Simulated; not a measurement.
# Pr2O2Te, PBE +U: a self-consistent calculation at fixed positions

Program: an electronic-structure code (development build), plane waves with its own PAW datasets. The cell is strained, with displaced atoms. It was generated, and needn't be a real material.

## Input

Lengths are in Å, energies in eV and positions fractional. Keys for the starting density, mixing and convergence are left out.

```yaml
crystal:
  lattice:
    - [0.064391, 4.105613, 0.131448]
    - [3.975969, 0.064391, 0.091264]
    - [1.875529, 1.87666, -6.537716]
  atoms:
    - { symbol: Pr, position: [0.349855, 0.330194, 0.32146], spin: 2.0 }
    - { symbol: Pr, position: [0.66313, 0.6783, 0.675557], spin: 2.0 }
    - { symbol: O, position: [0.261237, 0.764406, 0.497562] }
    - { symbol: O, position: [0.755003, 0.237732, 0.495047] }
    - { symbol: Te, position: [0.994059, 0.979708, 0.002142] }
kpoints:
  mp_grid: { grid: [5, 5, 3], shift: [0.0, 0.0, 0.0] }
magnetization:
  spin_polarized: true
scf:
  occupations: { method: fermi_dirac, width: 0.0346 }
hamiltonian:
  pseudopotentials: { kind: paw }
  xc: pbe
  hubbard:
    projectors: all-electron-ortho-atomic
    sites: [{ species: Pr, l: f, u_eff: 3.59 }]
basis:
  ecutwfc: 420
```

## Result

- Free energy: -21992.2006 eV per cell, -4398.4401 eV per atom (its zero depends on the PAW datasets)
- Energy extrapolated to zero smearing: -21992.2006 eV per cell
- Valence electrons: 54
- k-points at the start of the run: 38
- Spin: collinear
- Total spin moment of the cell: about 4.0 μB

Electrons near each atom are the smooth valence density's integral over a sphere (radii in Å: Pr 1.40, O 0.95, Te 1.40). The spheres may overlap, only waves up to 11 Å⁻¹ are summed, and the values aren't ionic charges. The spin moments are the program's own, from other spheres that don't overlap.

| Atom | Electrons | Spin moment, μB |
|---|---|---|
| Pr 1 | 10.47 | 1.88 |
| Pr 2 | 10.46 | 1.88 |
| O 3 | 5.73 | -0.02 |
| O 4 | 5.73 | -0.02 |
| Te 5 | 14.19 | -0.03 |

Long-wave Fourier components of the smooth valence density, as its integral over the cell times exp(-iG·r), in electrons:

| h k l | d, Å | Re | Im |
|---|---|---|---|
| 0 0 1 | 6.634 | -6.60 | -0.55 |
| 1 0 0 | 3.986 | 2.94 | 0.80 |
| 0 1 0 | 3.851 | 5.36 | 1.64 |
| 1 0 1 | 3.849 | 4.22 | 0.51 |
| 0 1 1 | 3.760 | 1.57 | 1.43 |
| 0 0 2 | 3.317 | 12.2 | 0.03 |
| 1 0 -1 | 3.104 | 21.5 | -0.11 |
| 0 1 -1 | 3.021 | 20.1 | 0.94 |
| 1 0 2 | 2.917 | 19.6 | -0.14 |
| 1 1 1 | 2.896 | 10.8 | 1.05 |
| 0 1 2 | 2.894 | 20.5 | 0.87 |
| 1 -1 0 | 2.811 | 10.3 | -0.55 |
| 1 1 0 | 2.730 | 12.2 | 1.23 |
| 1 -1 -1 | 2.599 | 13.2 | -1.10 |

This state isn't known to be the ground state. An open f shell has many self-consistent states, and a run often ends in a higher one.
